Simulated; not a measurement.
# In20Ti8, a composed functional +U: a self-consistent calculation at fixed positions

Program: an electronic-structure code (development build), plane waves with its own PAW datasets. The cell is strained, with displaced atoms. It was generated, and needn't be a real material.

## Input

Lengths are in Å, energies in eV and positions fractional. Keys for the starting density, mixing and convergence are left out.

```yaml
crystal:
  lattice:
    - [9.974293, 0.173167, -0.416082]
    - [0.048482, 10.030543, 3.004236]
    - [-0.24937, -0.000738, 6.010935]
  atoms:
    - { symbol: In, position: [0.999181, 0.522297, 0.252532] }
    - { symbol: In, position: [0.995899, 0.511642, 0.754327] }
    - { symbol: In, position: [0.511833, 0.993233, 0.003196] }
    - { symbol: In, position: [0.494924, 0.998425, 0.507655] }
    - { symbol: Ti, position: [0.187879, 0.680045, 0.39386] }
    - { symbol: Ti, position: [0.190156, 0.670664, 0.895871] }
    - { symbol: Ti, position: [0.323861, 0.172857, 0.131808] }
    - { symbol: Ti, position: [0.344399, 0.176397, 0.637797] }
    - { symbol: Ti, position: [0.832292, 0.306118, 0.066715] }
    - { symbol: Ti, position: [0.830225, 0.310369, 0.562005] }
    - { symbol: Ti, position: [0.672781, 0.811321, 0.34318] }
    - { symbol: Ti, position: [0.671054, 0.820735, 0.823231] }
    - { symbol: In, position: [0.076152, 0.190109, 0.410505] }
    - { symbol: In, position: [0.057889, 0.211089, 0.88322] }
    - { symbol: In, position: [0.79992, 0.082678, 0.432733] }
    - { symbol: In, position: [0.801939, 0.050104, 0.998535] }
    - { symbol: In, position: [0.929356, 0.801294, 0.100456] }
    - { symbol: In, position: [0.934769, 0.808537, 0.623384] }
    - { symbol: In, position: [0.20003, 0.943609, 0.033719] }
    - { symbol: In, position: [0.210005, 0.947609, 0.507894] }
    - { symbol: In, position: [0.578595, 0.288629, 0.362525] }
    - { symbol: In, position: [0.562651, 0.291353, 0.863316] }
    - { symbol: In, position: [0.317248, 0.444546, 0.274141] }
    - { symbol: In, position: [0.280244, 0.426774, 0.773562] }
    - { symbol: In, position: [0.427817, 0.704888, 0.141404] }
    - { symbol: In, position: [0.422713, 0.700044, 0.632348] }
    - { symbol: In, position: [0.727096, 0.568805, 0.233044] }
    - { symbol: In, position: [0.702765, 0.563426, 0.709434] }
kpoints:
  mp_grid: { grid: [2, 2, 3], shift: [0.5, 0.5, 0.0] }
magnetization:
  spin_polarized: false
scf:
  occupations: { method: fermi_dirac }
  lower_state_search: "off"
hamiltonian:
  pseudopotentials: { kind: paw }
  xc: { exchange: b88, correlation: vwn5 }
  hubbard: { projectors: atomic, sites: [{ species: Ti, l: d, u_eff: 6.99 }] }
basis:
  ecutwfc: 420
```

## Result

- Free energy: -133641.7795 eV per cell, -4772.9207 eV per atom (its zero depends on the PAW datasets)
- Energy extrapolated to zero smearing: -133641.6095 eV per cell
- Valence electrons: 356
- k-points at the start of the run: 6
- Spin: not polarised

Electrons near each atom are the smooth valence density's integral over a sphere (radii in Å: In 1.40, Ti 1.40). The spheres may overlap, only waves up to 11 Å⁻¹ are summed, and the values aren't ionic charges.

| Atom | Electrons |
|---|---|
| In 1 | 11.69 |
| In 2 | 11.67 |
| In 3 | 11.72 |
| In 4 | 11.74 |
| Ti 5 | 10.96 |
| Ti 6 | 10.92 |
| Ti 7 | 10.91 |
| Ti 8 | 10.94 |
| Ti 9 | 10.92 |
| Ti 10 | 10.94 |
| Ti 11 | 10.92 |
| Ti 12 | 10.91 |
| In 13 | 11.63 |
| In 14 | 11.66 |
| In 15 | 11.70 |
| In 16 | 11.67 |
| In 17 | 11.69 |
| In 18 | 11.59 |
| In 19 | 11.60 |
| In 20 | 11.66 |
| In 21 | 11.64 |
| In 22 | 11.60 |
| In 23 | 11.59 |
| In 24 | 11.63 |
| In 25 | 11.66 |
| In 26 | 11.66 |
| In 27 | 11.65 |
| In 28 | 11.61 |

Eigenvalues of the Hubbard occupation matrices (for one spin):

- Ti 5 3d: 0.09 0.11 0.13 0.77 0.81
- Ti 6 3d: 0.09 0.11 0.12 0.75 0.82
- Ti 7 3d: 0.09 0.11 0.14 0.76 0.81
- Ti 8 3d: 0.08 0.12 0.15 0.74 0.82
- Ti 9 3d: 0.08 0.11 0.13 0.75 0.81
- Ti 10 3d: 0.08 0.11 0.13 0.76 0.82
- Ti 11 3d: 0.09 0.11 0.14 0.72 0.85
- Ti 12 3d: 0.07 0.11 0.12 0.73 0.84

Long-wave Fourier components of the smooth valence density, as its integral over the cell times exp(-iG·r), in electrons:

| h k l | d, Å | Re | Im |
|---|---|---|---|
| 0 1 0 | 10.026 | 4.18 | 0.91 |
| 1 0 0 | 9.944 | 0.01 | 0.04 |
| 1 1 0 | 7.186 | -12.4 | 0.74 |
| 1 -1 0 | 6.941 | -15.6 | 1.42 |
| 0 1 1 | 5.747 | 3.26 | -2.80 |
| 0 0 1 | 5.741 | -2.18 | -3.36 |
| 1 0 -1 | 5.176 | -0.12 | 0.76 |
| 1 -1 -1 | 5.133 | 1.45 | 1.71 |
| 0 2 0 | 5.013 | -20.0 | -10.4 |
| 2 0 0 | 4.972 | -19.9 | 8.70 |
| 1 1 1 | 4.832 | -1.81 | -0.61 |
| 1 0 1 | 4.790 | 6.49 | 0.61 |
| 1 2 0 | 4.540 | -13.0 | -8.28 |
| 2 1 0 | 4.517 | 16.6 | -5.31 |

This state isn't known to be the ground state.
